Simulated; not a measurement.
# PbCa3Ag, PBE: a self-consistent calculation at fixed positions

Program: an electronic-structure code (development build), plane waves with its own PAW datasets. The cell is a known structure type with other elements put in, at an estimated volume. It was generated, and needn't be a real material.

## Input

Lengths are in Å, energies in eV and positions fractional. Keys for the starting density, mixing and convergence are left out.

```yaml
crystal:
  lattice:
    - [4.943089, 0.0, 0.0]
    - [0.0, 4.943089, 0.0]
    - [0.0, 0.0, 4.943089]
  atoms:
    - { symbol: Pb, position: [0.5, 0.5, 0.5] }
    - { symbol: Ca, position: [0.5, 0.0, 0.0] }
    - { symbol: Ca, position: [0.0, 0.5, 0.0] }
    - { symbol: Ca, position: [0.0, 0.0, 0.5] }
    - { symbol: Ag, position: [0.0, 0.0, 0.0] }
kpoints:
  mp_grid: { grid: [4, 4, 4], shift: [0.5, 0.5, 0.5] }
magnetization:
  spin_polarized: false
scf:
  occupations: { method: fermi_dirac }
  lower_state_search: "off"
hamiltonian:
  pseudopotentials: { kind: paw }
  xc: pbe
basis:
  ecutwfc: 420
```

## Result

- Free energy: -24945.3027 eV per cell, -4989.0605 eV per atom (its zero depends on the PAW datasets)
- Energy extrapolated to zero smearing: -24945.2638 eV per cell
- Valence electrons: 63
- k-points at the start of the run: 4
- Spin: not polarised

Electrons near each atom are the smooth valence density's integral over a sphere (radii in Å: Pb 1.40, Ca 1.40, Ag 1.40). The spheres may overlap, only waves up to 11 Å⁻¹ are summed, and the values aren't ionic charges.

| Atom | Electrons |
|---|---|
| Pb 1 | 12.12 |
| Ca 2 | 8.77 |
| Ca 3 | 8.77 |
| Ca 4 | 8.77 |
| Ag 5 | 18.68 |

Long-wave Fourier components of the smooth valence density, as its integral over the cell times exp(-iG·r), in electrons:

| h k l | d, Å | Re | Im |
|---|---|---|---|
| 0 0 1 | 4.943 | 12.9 | 0.00 |
| 0 1 0 | 4.943 | 12.9 | 0.00 |
| 1 0 0 | 4.943 | 12.9 | 0.00 |
| 0 1 1 | 3.495 | 16.3 | 0.00 |
| 0 1 -1 | 3.495 | 16.3 | 0.00 |
| 1 0 1 | 3.495 | 16.3 | 0.00 |
| 1 0 -1 | 3.495 | 16.3 | 0.00 |
| 1 1 0 | 3.495 | 16.3 | 0.00 |
| 1 -1 0 | 3.495 | 16.3 | 0.00 |
| 1 1 1 | 2.854 | -11.1 | 0.00 |
| 1 1 -1 | 2.854 | -11.1 | 0.00 |
| 1 -1 1 | 2.854 | -11.1 | 0.00 |
| 1 -1 -1 | 2.854 | -11.1 | 0.00 |
| 0 0 2 | 2.471 | 30.6 | 0.00 |

This state isn't known to be the ground state.
